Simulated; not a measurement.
# S2LuK, a composed functional: a self-consistent calculation at fixed positions

Program: an electronic-structure code (development build), plane waves with its own PAW datasets. The cell is a known structure type with other elements put in, at an estimated volume. It was generated, and needn't be a real material.

## Input

Lengths are in Å, energies in eV and positions fractional. Keys for the starting density, mixing and convergence are left out.

```yaml
crystal:
  lattice:
    - [3.954352, 0.0, 0.0]
    - [-1.977176, 3.424574, 0.0]
    - [0.0, -2.283046, 7.53766]
  atoms:
    - { symbol: S, position: [0.23179, 0.46358, 0.69537] }
    - { symbol: S, position: [0.76821, 0.53642, 0.30463] }
    - { symbol: Lu, position: [0.5, 0.0, 0.5] }
    - { symbol: K, position: [0.0, 0.0, 0.0] }
kpoints:
  mp_grid: { grid: [5, 6, 3], shift: [0.5, 0.5, 0.5] }
magnetization:
  spin_polarized: false
scf:
  occupations: { method: fermi_dirac }
  lower_state_search: "off"
hamiltonian:
  pseudopotentials: { kind: paw }
  xc: { exchange: { rpbe: 0.88, pbe: 0.12 }, correlation: pbe }
basis:
  ecutwfc: 420
```

## Result

- Free energy: -18102.3868 eV per cell, -4525.5967 eV per atom (its zero depends on the PAW datasets)
- Energy extrapolated to zero smearing: -18102.3868 eV per cell
- Valence electrons: 46
- k-points at the start of the run: 45
- Spin: not polarised

Electrons near each atom are the smooth valence density's integral over a sphere (radii in Å: S 1.32, Lu 1.40, K 1.40). The spheres may overlap, only waves up to 11 Å⁻¹ are summed, and the values aren't ionic charges.

| Atom | Electrons |
|---|---|
| S 1 | 5.42 |
| S 2 | 5.42 |
| Lu 3 | 22.81 |
| K 4 | 7.85 |

Long-wave Fourier components of the smooth valence density, as its integral over the cell times exp(-iG·r), in electrons:

| h k l | d, Å | Re | Im |
|---|---|---|---|
| 0 0 1 | 7.538 | -18.8 | 0.00 |
| 0 0 2 | 3.769 | 19.4 | 0.00 |
| 1 0 0 | 3.386 | -11.9 | 0.00 |
| 0 1 -1 | 3.386 | -11.9 | 0.00 |
| 1 -1 0 | 3.386 | -11.9 | 0.00 |
| 1 0 -1 | 3.277 | 17.4 | 0.00 |
| 0 1 0 | 3.277 | 17.4 | 0.00 |
| 1 -1 1 | 3.277 | 17.4 | 0.00 |
| 0 1 -2 | 2.929 | 26.5 | 0.00 |
| 1 0 1 | 2.929 | 26.5 | 0.00 |
| 1 -1 -1 | 2.929 | 26.5 | 0.00 |
| 1 0 -2 | 2.730 | -9.17 | 0.00 |
| 1 -1 2 | 2.730 | -9.17 | 0.00 |
| 0 1 1 | 2.730 | -9.17 | 0.00 |

This state isn't known to be the ground state.
